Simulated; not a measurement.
# Ba8O8, PBE +U: a self-consistent calculation at fixed positions

Program: an electronic-structure code (development build), plane waves with its own PAW datasets. The cell is a crystal's, with a point defect. It was generated, and needn't be a real material.

## Input

Lengths are in Å, energies in eV and positions fractional. Keys for the starting density, mixing and convergence are left out.

```yaml
crystal:
  lattice:
    - [0.0, 5.5166579, 5.5166579]
    - [5.5166579, 0.0, 5.5166579]
    - [5.5166579, 5.5166579, 0.0]
  atoms:
    - { symbol: Ba, position: [0.0, 0.0, 0.0] }
    - { symbol: Ba, position: [0.0126866, 0.0126866, 0.4873134] }
    - { symbol: Ba, position: [0.0126866, 0.4873134, 0.0126866] }
    - { symbol: Ba, position: [0.0126866, 0.4873134, 0.4873134] }
    - { symbol: Ba, position: [0.4873134, 0.0126866, 0.0126866] }
    - { symbol: Ba, position: [0.4873134, 0.0126866, 0.4873134] }
    - { symbol: Ba, position: [0.4873134, 0.4873134, 0.0126866] }
    - { symbol: Ba, position: [0.5, 0.5, 0.5] }
    - { symbol: O, position: [0.25, 0.25, 0.25] }
    - { symbol: O, position: [0.25, 0.25, 0.75] }
    - { symbol: O, position: [0.25, 0.75, 0.25] }
    - { symbol: O, position: [0.25, 0.75, 0.75] }
    - { symbol: O, position: [0.75, 0.25, 0.25] }
    - { symbol: O, position: [0.75, 0.25, 0.75] }
    - { symbol: O, position: [0.75, 0.75, 0.25] }
    - { symbol: O, position: [0.75, 0.75, 0.75], spin: 1.0 }
kpoints:
  mp_grid: { grid: [3, 3, 3], shift: [0.0, 0.0, 0.0] }
magnetization:
  spin_polarized: true
scf:
  occupations: { method: fermi_dirac, width: 0.0588 }
hamiltonian:
  pseudopotentials: { kind: paw }
  xc: pbe
  hubbard:
    projectors: all-electron-ortho-atomic
    sites: [{ species: O, l: p, u_eff: 6.86 }]
basis:
  ecutwfc: 420
total_charge: 1
```

## Result

- Free energy: -52151.5833 eV per cell, -3259.4740 eV per atom (its zero depends on the PAW datasets)
- Energy extrapolated to zero smearing: -52151.5833 eV per cell
- Valence electrons: 127
- k-points at the start of the run: 14 (the crystal's symmetry wasn't imposed)
- Spin: collinear
- Total spin moment of the cell: about 1.0 μB

Electrons near each atom are the smooth valence density's integral over a sphere (radii in Å: Ba 1.40, O 0.95). The spheres may overlap, only waves up to 11 Å⁻¹ are summed, and the values aren't ionic charges. The spin moments are the program's own, from other spheres that don't overlap.

| Atom | Electrons | Spin moment, μB |
|---|---|---|
| Ba 1 | 7.39 | 0.00 |
| Ba 2 | 7.39 | 0.00 |
| Ba 3 | 7.38 | 0.01 |
| Ba 4 | 7.38 | 0.01 |
| Ba 5 | 7.38 | 0.01 |
| Ba 6 | 7.38 | 0.01 |
| Ba 7 | 7.39 | 0.00 |
| Ba 8 | 7.39 | 0.00 |
| O 9 | 5.76 | 0.01 |
| O 10 | 5.67 | 0.00 |
| O 11 | 5.67 | 0.00 |
| O 12 | 5.67 | 0.00 |
| O 13 | 5.67 | 0.00 |
| O 14 | 5.67 | 0.00 |
| O 15 | 5.67 | 0.00 |
| O 16 | 5.43 | 0.93 |

Long-wave Fourier components of the smooth valence density, as its integral over the cell times exp(-iG·r), in electrons:

| h k l | d, Å | Re | Im |
|---|---|---|---|
| 1 1 1 | 6.370 | 0.00 | 3.79 |
| 0 0 1 | 6.370 | 0.00 | -3.79 |
| 0 1 0 | 6.370 | 0.00 | -3.83 |
| 1 0 0 | 6.370 | 0.00 | -3.83 |
| 0 1 1 | 5.517 | 0.28 | 0.00 |
| 1 0 1 | 5.517 | 0.28 | 0.00 |
| 1 1 0 | 5.517 | 0.35 | 0.00 |
| 0 1 -1 | 3.901 | -0.08 | 0.00 |
| 1 0 -1 | 3.901 | -0.08 | 0.00 |
| 1 1 2 | 3.901 | 0.09 | 0.00 |
| 1 2 1 | 3.901 | -0.08 | 0.00 |
| 1 -1 0 | 3.901 | -0.13 | 0.00 |
| 2 1 1 | 3.901 | -0.08 | 0.00 |
| 0 1 2 | 3.327 | 0.00 | -0.47 |

This state isn't known to be the ground state.
